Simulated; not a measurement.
# Y2Ge2K2S8, a composed functional: a self-consistent calculation at fixed positions

Program: an electronic-structure code (development build), plane waves with its own PAW datasets. The cell matches entry 1563693 of the Crystallography Open Database, at 1.005 times its volume per atom.

## Input

Lengths are in Å, energies in eV and positions fractional. Keys for the starting density, mixing and convergence are left out.

```yaml
crystal:
  lattice:
    - [6.438294, 0.0, 0.0]
    - [0.0, 6.651635, 0.0]
    - [-2.675538, 0.0, 8.200351]
  atoms:
    - { symbol: "Y", position: [0.23042, 0.48217, 0.55148] }
    - { symbol: "Y", position: [0.76958, 0.98217, 0.44852] }
    - { symbol: Ge, position: [0.77893, 0.51702, 0.67611] }
    - { symbol: Ge, position: [0.22107, 0.01702, 0.32389] }
    - { symbol: K, position: [0.26569, 0.5009, 0.06317] }
    - { symbol: K, position: [0.73431, 0.0009, 0.93683] }
    - { symbol: S, position: [0.5771, 0.5186, 0.83662] }
    - { symbol: S, position: [0.4229, 0.0186, 0.16338] }
    - { symbol: S, position: [0.0282, 0.75584, 0.7201] }
    - { symbol: S, position: [0.9718, 0.25584, 0.2799] }
    - { symbol: S, position: [0.9861, 0.24658, 0.70269] }
    - { symbol: S, position: [0.0139, 0.74658, 0.29731] }
    - { symbol: S, position: [0.56673, 0.5804, 0.42636] }
    - { symbol: S, position: [0.43327, 0.0804, 0.57364] }
kpoints:
  mp_grid: { grid: [3, 3, 3], shift: [0.5, 0.0, 0.0] }
magnetization:
  spin_polarized: false
scf:
  occupations: { method: fermi_dirac, width: 0.0396 }
  lower_state_search: "off"
hamiltonian:
  pseudopotentials: { kind: paw }
  xc: { exchange: rpw86, correlation: pbe }
basis:
  ecutwfc: 420
```

## Result

- Free energy: -26886.6035 eV per cell, -1920.4717 eV per atom (its zero depends on the PAW datasets)
- Energy extrapolated to zero smearing: -26886.6035 eV per cell
- Valence electrons: 116
- k-points at the start of the run: 10
- Spin: not polarised

Electrons near each atom are the smooth valence density's integral over a sphere (radii in Å: Y 1.40, Ge 1.40, K 1.40, S 1.32). The spheres may overlap, only waves up to 11 Å⁻¹ are summed, and the values aren't ionic charges.

| Atom | Electrons |
|---|---|
| Y 1 | 8.78 |
| Y 2 | 8.78 |
| Ge 3 | 13.54 |
| Ge 4 | 13.54 |
| K 5 | 7.81 |
| K 6 | 7.81 |
| S 7 | 5.41 |
| S 8 | 5.41 |
| S 9 | 5.43 |
| S 10 | 5.43 |
| S 11 | 5.44 |
| S 12 | 5.44 |
| S 13 | 5.44 |
| S 14 | 5.44 |

Long-wave Fourier components of the smooth valence density, as its integral over the cell times exp(-iG·r), in electrons:

| h k l | d, Å | Re | Im |
|---|---|---|---|
| 0 0 1 | 8.200 | -24.3 | 0.00 |
| 1 0 0 | 6.121 | 6.90 | 0.00 |
| 1 0 -1 | 5.852 | 16.7 | 0.00 |
| 0 1 1 | 5.166 | -0.86 | -24.6 |
| 0 1 -1 | 5.166 | 0.86 | 24.6 |
| 1 1 0 | 4.504 | -3.88 | -1.59 |
| 1 -1 0 | 4.504 | 3.88 | -1.59 |
| 1 1 -1 | 4.394 | 4.76 | 9.81 |
| 1 -1 -1 | 4.394 | -4.76 | 9.81 |
| 1 0 1 | 4.306 | -26.9 | 0.00 |
| 0 0 2 | 4.100 | -6.18 | 0.00 |
| 1 0 -2 | 4.034 | -10.9 | 0.00 |
| 1 1 1 | 3.615 | 1.90 | 7.47 |
| 1 -1 1 | 3.615 | -1.90 | 7.47 |

This state isn't known to be the ground state.
